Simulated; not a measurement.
# Hf4Si4Pd4, a composed functional: a self-consistent calculation at fixed positions

Program: an electronic-structure code (development build), plane waves with its own PAW datasets. The cell is strained, with displaced atoms. It was generated, and needn't be a real material.

## Input

Lengths are in Å, energies in eV and positions fractional. Keys for the starting density, mixing and convergence are left out.

```yaml
crystal:
  lattice:
    - [6.69765, 0.042054, -0.074627]
    - [0.024797, 3.830329, -0.038336]
    - [-0.085929, -0.074861, 7.600981]
  atoms:
    - { symbol: Hf, position: [0.066753, 0.279696, 0.165177] }
    - { symbol: Hf, position: [0.499431, 0.770125, 0.710696] }
    - { symbol: Hf, position: [0.53656, 0.272547, 0.300569] }
    - { symbol: Hf, position: [0.981819, 0.762132, 0.835815] }
    - { symbol: Si, position: [0.739334, 0.258256, 0.651476] }
    - { symbol: Si, position: [0.788231, 0.671999, 0.138997] }
    - { symbol: Si, position: [0.219237, 0.282321, 0.881479] }
    - { symbol: Si, position: [0.261814, 0.727958, 0.334868] }
    - { symbol: Pd, position: [0.137986, 0.235948, 0.565056] }
    - { symbol: Pd, position: [0.355794, 0.756546, 0.014626] }
    - { symbol: Pd, position: [0.646429, 0.235073, 0.925693] }
    - { symbol: Pd, position: [0.840719, 0.748364, 0.477938] }
kpoints:
  mp_grid: { grid: [3, 5, 3], shift: [0.5, 0.5, 0.0] }
magnetization:
  spin_polarized: false
scf:
  occupations: { method: cold, width: 0.0112 }
  lower_state_search: "off"
hamiltonian:
  pseudopotentials: { kind: paw }
  xc: { exchange: { pbe: 0.23, b88: 0.77 }, correlation: pbe }
basis:
  ecutwfc: 420
```

## Result

- Free energy: -93498.8559 eV per cell, -7791.5713 eV per atom (its zero depends on the PAW datasets)
- Energy extrapolated to zero smearing: -93498.8559 eV per cell
- Valence electrons: 192
- k-points at the start of the run: 23
- Spin: not polarised

Electrons near each atom are the smooth valence density's integral over a sphere (radii in Å: Hf 1.40, Si 1.40, Pd 1.40). The spheres may overlap, only waves up to 11 Å⁻¹ are summed, and the values aren't ionic charges.

| Atom | Electrons |
|---|---|
| Hf 1 | 24.34 |
| Hf 2 | 24.18 |
| Hf 3 | 23.96 |
| Hf 4 | 24.20 |
| Si 5 | 4.16 |
| Si 6 | 3.73 |
| Si 7 | 4.27 |
| Si 8 | 3.67 |
| Pd 9 | 17.37 |
| Pd 10 | 17.81 |
| Pd 11 | 17.76 |
| Pd 12 | 17.51 |

Long-wave Fourier components of the smooth valence density, as the integral over the cell of the density times exp(-iG·r), in electrons:

| h k l | d, Å | Re | Im |
|---|---|---|---|
| 0 0 1 | 7.598 | 11.8 | 10.3 |
| 1 0 0 | 6.696 | -1.17 | -0.24 |
| 1 0 -1 | 5.080 | 5.83 | -8.35 |
| 1 0 1 | 4.969 | -6.05 | -8.61 |
| 0 1 0 | 3.829 | -1.31 | 0.17 |
| 0 0 2 | 3.799 | -10.3 | 4.63 |
| 0 1 -1 | 3.447 | 48.9 | -8.90 |
| 0 1 1 | 3.393 | -50.0 | 12.3 |
| 2 0 0 | 3.348 | 46.6 | -18.7 |
| 1 1 0 | 3.342 | -7.60 | -0.02 |
| 1 0 -2 | 3.336 | 39.3 | 8.46 |
| 1 -1 0 | 3.307 | 3.26 | 0.63 |
| 1 0 2 | 3.273 | -11.2 | -10.3 |
| 1 1 -1 | 3.092 | 20.0 | 0.46 |

This state isn't known to be the ground state.
